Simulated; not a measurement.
# Hg2La, a composed functional: a self-consistent calculation at fixed positions

Program: an electronic-structure code (development build), plane waves with its own PAW datasets. The cell is strained, with displaced atoms. It was generated, and needn't be a real material.

## Input

Lengths are in Å, energies in eV and positions fractional. Keys for the starting density, mixing and convergence are left out.

```yaml
crystal:
  lattice:
    - [5.061381, 0.08309, 0.031242]
    - [-2.458732, 4.276881, -0.061928]
    - [0.02299, -0.039348, 3.752021]
  atoms:
    - { symbol: Hg, position: [0.337726, 0.658997, 0.431584] }
    - { symbol: Hg, position: [0.683891, 0.352646, 0.548517] }
    - { symbol: La, position: [0.026684, 0.981646, 0.991191] }
kpoints:
  mp_grid: { grid: [4, 4, 5], shift: [0.0, 0.5, 0.5] }
magnetization:
  spin_polarized: false
scf:
  occupations: { method: fermi_dirac, width: 0.0987 }
  lower_state_search: "off"
hamiltonian:
  pseudopotentials: { kind: paw }
  xc: { exchange: r2scan, correlation: pbe }
basis:
  ecutwfc: 500
```

## Result

- Free energy: -33917.5498 eV per cell, -11305.8499 eV per atom (its zero depends on the PAW datasets)
- Energy extrapolated to zero smearing: -33917.5073 eV per cell
- Valence electrons: 51
- k-points at the start of the run: 40
- Spin: not polarised

Electrons near each atom are the smooth valence density's integral over a sphere (radii in Å: Hg 1.40, La 1.40). The spheres may overlap, only waves up to 11 Å⁻¹ are summed, and the values aren't ionic charges.

| Atom | Electrons |
|---|---|
| Hg 1 | 18.66 |
| Hg 2 | 18.66 |
| La 3 | 8.15 |

Long-wave Fourier components of the smooth valence density, as its integral over the cell times exp(-iG·r), in electrons:

| h k l | d, Å | Re | Im |
|---|---|---|---|
| 1 0 0 | 4.429 | -8.36 | -0.10 |
| 0 1 0 | 4.316 | -11.7 | 1.41 |
| 1 -1 0 | 4.303 | -8.43 | -1.34 |
| 0 0 1 | 3.751 | -21.9 | -1.41 |
| 1 0 1 | 2.863 | 6.30 | -0.41 |
| 1 0 -1 | 2.862 | 21.4 | -3.13 |
| 0 1 -1 | 2.862 | 9.26 | -0.36 |
| 1 -1 1 | 2.858 | 21.5 | -0.23 |
| 0 1 1 | 2.801 | 22.9 | 1.08 |
| 1 -1 -1 | 2.798 | 5.83 | -1.37 |
| 1 1 0 | 2.538 | 23.8 | -2.35 |
| 2 -1 0 | 2.530 | 23.6 | -3.32 |
| 1 -2 0 | 2.466 | 22.8 | -0.91 |
| 2 0 0 | 2.215 | -8.22 | 0.71 |

This state isn't known to be the ground state.
